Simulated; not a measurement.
# Mn4C4O12, PBE +U: a self-consistent calculation at fixed positions

Program: an electronic-structure code (development build), plane waves with its own PAW datasets. The cell is a known structure type with other elements put in, at an estimated volume. It was generated, and needn't be a real material.

## Input

Lengths are in Å, energies in eV and positions fractional. Keys for the starting density, mixing and convergence are left out.

```yaml
crystal:
  lattice:
    - [2.19310325, 1.26618847, 4.21141277]
    - [-2.19310325, 3.7985664, 0.0]
    - [6.57930975, -1.26618847, -4.21141277]
  atoms:
    - { symbol: Mn, position: [0.0, 0.0, 0.0] }
    - { symbol: Mn, position: [0.5, 0.0, 0.5] }
    - { symbol: Mn, position: [0.0, 0.5, 0.5] }
    - { symbol: Mn, position: [0.5, 0.5, 0.0] }
    - { symbol: C, position: [0.0, 0.75, 0.25] }
    - { symbol: C, position: [0.5, 0.75, 0.75] }
    - { symbol: C, position: [0.0, 0.25, 0.75] }
    - { symbol: C, position: [0.5, 0.25, 0.25] }
    - { symbol: O, position: [0.1452, 0.75, 0.3952] }
    - { symbol: O, position: [0.6452, 0.75, 0.8952] }
    - { symbol: O, position: [0.0, 0.0404, 0.25] }
    - { symbol: O, position: [0.5, 0.0404, 0.75] }
    - { symbol: O, position: [0.3548, 0.4596, 0.6048] }
    - { symbol: O, position: [0.8548, 0.4596, 0.1048] }
    - { symbol: O, position: [0.3548, 0.25, 0.1048] }
    - { symbol: O, position: [0.8548, 0.25, 0.6048] }
    - { symbol: O, position: [0.0, 0.9596, 0.75] }
    - { symbol: O, position: [0.5, 0.9596, 0.25] }
    - { symbol: O, position: [0.1452, 0.5404, 0.8952] }
    - { symbol: O, position: [0.6452, 0.5404, 0.3952] }
kpoints:
  mp_grid: { grid: [4, 5, 3], shift: [0.5, 0.5, 0.5] }
magnetization:
  spin_polarized: true
scf:
  occupations: { method: fermi_dirac }
hamiltonian:
  pseudopotentials: { kind: paw }
  xc: pbe
  hubbard:
    projectors: all-electron-ortho-atomic
    sites: [{ species: Mn, l: d, u_eff: 3.04 }]
basis:
  ecutwfc: 420
```

## Result

- Free energy: -23389.3364 eV per cell, -1169.4668 eV per atom (its zero depends on the PAW datasets)
- Energy extrapolated to zero smearing: -23389.3357 eV per cell
- Valence electrons: 148
- k-points at the start of the run: 30
- Spin: collinear
- Total spin moment of the cell: about 0.0 μB

Electrons near each atom are the smooth valence density's integral over a sphere (radii in Å: Mn 1.40, C 1.06, O 0.95). The spheres may overlap, only waves up to 11 Å⁻¹ are summed, and the values aren't ionic charges. The spin moments are the program's own, from other spheres that don't overlap.

| Atom | Electrons | Spin moment, μB |
|---|---|---|
| Mn 1 | 16.30 | 0.80 |
| Mn 2 | 16.30 | 0.80 |
| Mn 3 | 16.30 | -0.80 |
| Mn 4 | 16.30 | -0.80 |
| C 5 | 6.15 | 0.00 |
| C 6 | 6.15 | 0.00 |
| C 7 | 6.15 | 0.00 |
| C 8 | 6.15 | 0.00 |
| O 9 | 6.14 | 0.00 |
| O 10 | 6.14 | 0.00 |
| O 11 | 6.14 | 0.00 |
| O 12 | 6.14 | 0.00 |
| O 13 | 6.14 | 0.00 |
| O 14 | 6.14 | 0.00 |
| O 15 | 6.14 | 0.00 |
| O 16 | 6.14 | 0.00 |
| O 17 | 6.14 | 0.00 |
| O 18 | 6.14 | 0.00 |
| O 19 | 6.14 | 0.00 |
| O 20 | 6.14 | 0.00 |

Long-wave Fourier components of the smooth valence density, as its integral over the cell times exp(-iG·r), in electrons:

| h k l | d, Å | Re | Im |
|---|---|---|---|
| 0 0 2 | 3.255 | 25.6 | 0.00 |
| 1 -1 1 | 3.255 | 25.6 | 0.00 |
| 1 1 -1 | 3.255 | 25.6 | 0.00 |
| 1 1 -3 | 2.429 | 50.0 | 0.00 |
| 1 -1 -1 | 2.429 | 50.0 | 0.00 |
| 2 0 0 | 2.429 | 50.0 | 0.00 |
| 0 2 -2 | 2.193 | 19.3 | 0.00 |
| 1 -1 3 | 2.193 | 19.3 | 0.00 |
| 1 1 1 | 2.193 | 19.3 | 0.00 |
| 2 0 -2 | 2.106 | -11.9 | 0.00 |
| 0 1 -4 | 1.945 | 28.4 | 0.00 |
| 0 1 2 | 1.945 | -28.4 | 0.00 |
| 1 2 -3 | 1.945 | -28.4 | 0.00 |
| 1 -2 1 | 1.945 | 28.4 | 0.00 |

This state isn't known to be the ground state.
